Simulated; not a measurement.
# SmNi2Sn2, PBE: a self-consistent calculation at fixed positions

Program: an electronic-structure code (development build), plane waves with its own PAW datasets. The cell is strained, with displaced atoms. It was generated, and needn't be a real material.

## Input

Lengths are in Å, energies in eV and positions fractional. Keys for the starting density, mixing and convergence are left out.

```yaml
crystal:
  lattice:
    - [0.016121, 4.468939, 0.042078]
    - [4.468086, 0.016121, 0.062579]
    - [2.170204, 2.194185, -5.095175]
  atoms:
    - { symbol: Sm, position: [0.980002, 0.983964, 0.003579] }
    - { symbol: Ni, position: [0.719824, 0.260455, 0.515958] }
    - { symbol: Ni, position: [0.155723, 0.706982, 0.55327] }
    - { symbol: Sn, position: [0.390054, 0.363971, 0.292096] }
    - { symbol: Sn, position: [0.643345, 0.652917, 0.79222] }
kpoints:
  mp_grid: { grid: [4, 4, 4], shift: [0.5, 0.5, 0.0] }
magnetization:
  spin_polarized: false
scf:
  occupations: { method: fermi_dirac }
  lower_state_search: "off"
hamiltonian:
  pseudopotentials: { kind: paw }
  xc: pbe
basis:
  ecutwfc: 420
```

## Result

- Free energy: -31968.3889 eV per cell, -6393.6778 eV per atom (its zero depends on the PAW datasets)
- Energy extrapolated to zero smearing: -31967.9397 eV per cell
- Valence electrons: 80
- k-points at the start of the run: 32
- Spin: not polarised

Electrons near each atom are the smooth valence density's integral over a sphere (radii in Å: Sm 1.40, Ni 1.38, Sn 1.40). The spheres may overlap, only waves up to 11 Å⁻¹ are summed, and the values aren't ionic charges.

| Atom | Electrons |
|---|---|
| Sm 1 | 13.65 |
| Ni 2 | 17.69 |
| Ni 3 | 17.78 |
| Sn 4 | 12.58 |
| Sn 5 | 12.69 |

Long-wave Fourier components of the smooth valence density, as its integral over the cell times exp(-iG·r), in electrons:

| h k l | d, Å | Re | Im |
|---|---|---|---|
| 0 0 1 | 5.145 | -19.0 | 6.70 |
| 0 1 0 | 4.140 | -6.67 | 1.28 |
| 1 0 0 | 4.127 | 2.52 | 5.27 |
| 1 0 1 | 4.071 | -5.10 | 5.95 |
| 0 1 1 | 4.056 | -2.68 | 5.70 |
| 1 1 1 | 3.170 | -1.79 | -12.5 |
| 1 -1 0 | 3.148 | -0.88 | -8.65 |
| 0 1 -1 | 2.758 | 26.5 | 5.79 |
| 1 0 -1 | 2.746 | 11.7 | -1.85 |
| 1 1 0 | 2.740 | 27.0 | 13.6 |
| 1 0 2 | 2.697 | 15.1 | -5.46 |
| 1 -1 1 | 2.693 | 31.8 | 2.41 |
| 0 1 2 | 2.685 | 16.8 | -5.08 |
| 1 -1 -1 | 2.678 | 31.4 | 13.1 |

This state isn't known to be the ground state.
